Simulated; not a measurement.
# Ba2Ti2O6, PBE +U: a self-consistent calculation at fixed positions

Program: an electronic-structure code (development build), plane waves with its own PAW datasets. The cell matches entry 9014756 of the Crystallography Open Database, at 1.020 times its volume per atom.

## Input

Lengths are in Å, energies in eV and positions fractional. Keys for the starting density, mixing and convergence are left out.

```yaml
crystal:
  lattice:
    - [4.0416504, 4.03123025, 0.0]
    - [0.02082017, 4.0416202, 4.03121011]
    - [4.0416504, 0.01038995, 4.03121011]
  atoms:
    - { symbol: Ba, position: [0.0, 0.0, 0.0] }
    - { symbol: Ba, position: [0.5, 0.5, 0.5] }
    - { symbol: Ti, position: [0.243, 0.243, 0.243] }
    - { symbol: Ti, position: [0.743, 0.743, 0.743] }
    - { symbol: O, position: [0.49915, 0.00925, 0.00925] }
    - { symbol: O, position: [0.99915, 0.50925, 0.50925] }
    - { symbol: O, position: [0.00925, 0.49915, 0.00925] }
    - { symbol: O, position: [0.50925, 0.99915, 0.50925] }
    - { symbol: O, position: [0.00925, 0.00925, 0.49915] }
    - { symbol: O, position: [0.50925, 0.50925, 0.99915] }
kpoints:
  mp_grid: { grid: [4, 4, 4], shift: [0.0, 0.0, 0.0] }
magnetization:
  spin_polarized: false
scf:
  occupations: { method: fermi_dirac }
hamiltonian:
  pseudopotentials: { kind: paw }
  xc: pbe
  hubbard:
    projectors: all-electron-ortho-atomic
    sites:
      - { species: Ti, l: d, u_eff: 3.98 }
      - { species: O, l: p, u_eff: 4.84 }
basis:
  ecutwfc: 420
```

## Result

- Free energy: -20302.0168 eV per cell, -2030.2017 eV per atom (its zero depends on the PAW datasets)
- Energy extrapolated to zero smearing: -20302.0168 eV per cell
- Valence electrons: 80
- k-points at the start of the run: 13
- Spin: not polarised

Electrons near each atom are the smooth valence density's integral over a sphere (radii in Å: Ba 1.40, Ti 1.40, O 0.95). The spheres may overlap, only waves up to 11 Å⁻¹ are summed, and the values aren't ionic charges.

| Atom | Electrons |
|---|---|
| Ba 1 | 7.42 |
| Ba 2 | 7.42 |
| Ti 3 | 11.60 |
| Ti 4 | 11.60 |
| O 5 | 5.79 |
| O 6 | 5.79 |
| O 7 | 5.79 |
| O 8 | 5.79 |
| O 9 | 5.79 |
| O 10 | 5.79 |

Eigenvalues of the Hubbard occupation matrices (for one spin):

- Ti 3 3d: 0.14 0.15 0.15 0.28 0.28
- Ti 4 3d: 0.14 0.15 0.15 0.28 0.28
- O 5 2p: 0.82 0.90 0.90
- O 6 2p: 0.82 0.90 0.90
- O 7 2p: 0.82 0.90 0.90
- O 8 2p: 0.82 0.90 0.90
- O 9 2p: 0.82 0.90 0.90
- O 10 2p: 0.82 0.90 0.90

Long-wave Fourier components of the smooth valence density, as its integral over the cell times exp(-iG·r), in electrons:

| h k l | d, Å | Re | Im |
|---|---|---|---|
| 1 0 1 | 4.031 | -16.9 | -1.64 |
| 0 1 1 | 4.031 | -16.9 | -1.64 |
| 1 1 0 | 4.031 | -16.9 | -1.64 |
| 1 1 2 | 2.854 | 10.8 | 4.51 |
| 2 1 1 | 2.854 | 10.8 | 4.51 |
| 1 2 1 | 2.854 | 10.8 | 4.51 |
| 1 -1 0 | 2.847 | 10.8 | 0.00 |
| 0 1 -1 | 2.847 | 10.8 | 0.00 |
| 1 0 -1 | 2.847 | 10.8 | 0.00 |
| 2 2 2 | 2.333 | 14.6 | -7.99 |
| 0 0 2 | 2.325 | 14.7 | -2.67 |
| 2 0 0 | 2.325 | 14.7 | -2.67 |
| 0 2 0 | 2.325 | 14.7 | -2.67 |
| 2 0 2 | 2.016 | 29.8 | -1.13 |

This state isn't known to be the ground state.
